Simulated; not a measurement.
# Li, r2SCAN: a self-consistent calculation at fixed positions

Program: an electronic-structure code (development build), plane waves with its own PAW datasets. The system is an isolated atom, molecule or cluster in a periodic box.

## Input

Lengths are in Å, energies in eV and positions fractional. Keys for the starting density, mixing and convergence are left out.

```yaml
crystal:
  lattice:
    - [11.962124, 0.0, 0.0]
    - [0.0, 8.831149, 0.0]
    - [0.0, 0.0, 8.758621]
  atoms:
    - { symbol: Li, position: [0.776445, 0.814094, 0.865742] }
kpoints:
  mp_grid: { grid: [1, 1, 1], shift: [0.0, 0.0, 0.0] }
magnetization:
  spin_polarized: false
scf:
  occupations: { method: fermi_dirac, width: 0.0677 }
  lower_state_search: "off"
hamiltonian:
  pseudopotentials: { kind: paw }
  xc: r2scan
basis:
  ecutwfc: 500
```

## Result

- Free energy: -203.3269 eV per cell, -203.3269 eV per atom (its zero depends on the PAW datasets)
- Energy extrapolated to zero smearing: -203.2800 eV per cell
- Valence electrons: 3
- k-points at the start of the run: 1
- Spin: not polarised

Electrons near each atom are the smooth valence density's integral over a sphere (radii in Å: Li 1.40). The spheres may overlap, only waves up to 11 Å⁻¹ are summed, and the values aren't ionic charges.

| Atom | Electrons |
|---|---|
| Li 1 | 2.17 |

Long-wave Fourier components of the smooth valence density, as its integral over the cell times exp(-iG·r), in electrons:

| h k l | d, Å | Re | Im |
|---|---|---|---|
| 1 0 0 | 11.962 | 0.46 | 2.73 |
| 0 1 0 | 8.831 | 1.01 | 2.37 |
| 0 0 1 | 8.759 | 1.71 | 1.92 |
| 1 1 0 | 7.105 | -2.05 | 1.31 |
| 1 -1 0 | 7.105 | 2.37 | 0.57 |
| 1 0 1 | 7.067 | -1.52 | 1.89 |
| 1 0 -1 | 7.067 | 2.05 | 1.29 |
| 0 1 1 | 6.219 | -0.99 | 2.09 |
| 0 1 -1 | 6.219 | 2.19 | 0.74 |
| 2 0 0 | 5.981 | -2.19 | 0.76 |
| 1 1 1 | 5.518 | -2.14 | -0.60 |
| 1 1 -1 | 5.518 | -0.35 | 2.20 |
| 1 -1 1 | 5.518 | 1.05 | 1.96 |
| 1 -1 -1 | 5.518 | 1.83 | -1.27 |

This state isn't known to be the ground state.
